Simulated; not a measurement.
# Pr2O4, PBE +U: a self-consistent calculation at fixed positions

Program: an electronic-structure code (development build), plane waves with its own PAW datasets. The cell is a known structure type with other elements put in, at an estimated volume. It was generated, and needn't be a real material.

## Input

Lengths are in Å, energies in eV and positions fractional. Keys for the starting density, mixing and convergence are left out.

```yaml
crystal:
  lattice:
    - [2.71702247, 2.71702247, 0.0]
    - [-2.71702247, 2.71702247, 0.0]
    - [0.0, 0.0, 5.43404493]
  symmetry: { detect: false, time_reversal: true }
  atoms:
    - { symbol: Pr, position: [0.0, 0.0, 0.0], spin: 1.0 }
    - { symbol: Pr, position: [0.5, 0.5, 0.5], spin: 1.0 }
    - { symbol: O, position: [0.5, 0.0, 0.25] }
    - { symbol: O, position: [0.0, 0.5, 0.75] }
    - { symbol: O, position: [0.5, 0.0, 0.75] }
    - { symbol: O, position: [0.0, 0.5, 0.25] }
kpoints:
  mp_grid: { grid: [5, 5, 4], shift: [0.5, 0.5, 0.5] }
magnetization:
  spin_polarized: true
scf:
  occupations: { method: gaussian, width: 0.0278 }
hamiltonian:
  pseudopotentials: { kind: paw }
  xc: pbe
  hubbard:
    projectors: all-electron-ortho-atomic
    sites: [{ species: Pr, l: f, u_eff: 5.1 }]
basis:
  ecutwfc: 420
```

## Result

- Free energy: -16143.9294 eV per cell, -2690.6549 eV per atom (its zero depends on the PAW datasets)
- Energy extrapolated to zero smearing: -16143.9294 eV per cell
- Valence electrons: 50
- k-points at the start of the run: 50
- Spin: collinear
- Total spin moment of the cell: about 2.0 μB

Electrons near each atom are the smooth valence density's integral over a sphere (radii in Å: Pr 1.40, O 0.95). The spheres may overlap, only waves up to 11 Å⁻¹ are summed, and the values aren't ionic charges. The spin moments are the program's own, from other spheres that don't overlap.

| Atom | Electrons | Spin moment, μB |
|---|---|---|
| Pr 1 | 10.41 | 1.13 |
| Pr 2 | 10.41 | 1.13 |
| O 3 | 5.69 | -0.09 |
| O 4 | 5.69 | -0.09 |
| O 5 | 5.69 | -0.09 |
| O 6 | 5.69 | -0.09 |

Long-wave Fourier components of the smooth valence density, as its integral over the cell times exp(-iG·r), in electrons:

| h k l | d, Å | Re | Im |
|---|---|---|---|
| 0 1 1 | 3.137 | 11.7 | 0.00 |
| 0 1 -1 | 3.137 | 11.7 | 0.00 |
| 1 0 1 | 3.137 | 11.7 | 0.00 |
| 1 0 -1 | 3.137 | 11.7 | 0.00 |
| 1 1 0 | 2.717 | -7.62 | 0.00 |
| 1 -1 0 | 2.717 | -7.63 | 0.00 |
| 0 0 2 | 2.717 | -7.62 | 0.00 |
| 0 2 0 | 1.921 | 15.4 | 0.00 |
| 2 0 0 | 1.921 | 15.4 | 0.00 |
| 1 1 2 | 1.921 | 15.4 | 0.00 |
| 1 1 -2 | 1.921 | 15.4 | 0.00 |
| 1 -1 2 | 1.921 | 15.4 | 0.00 |
| 1 -1 -2 | 1.921 | 15.4 | 0.00 |
| 0 2 1 | 1.811 | -0.02 | 0.00 |

This state isn't known to be the ground state. An open f shell has many self-consistent states, and a run often ends in a higher one.
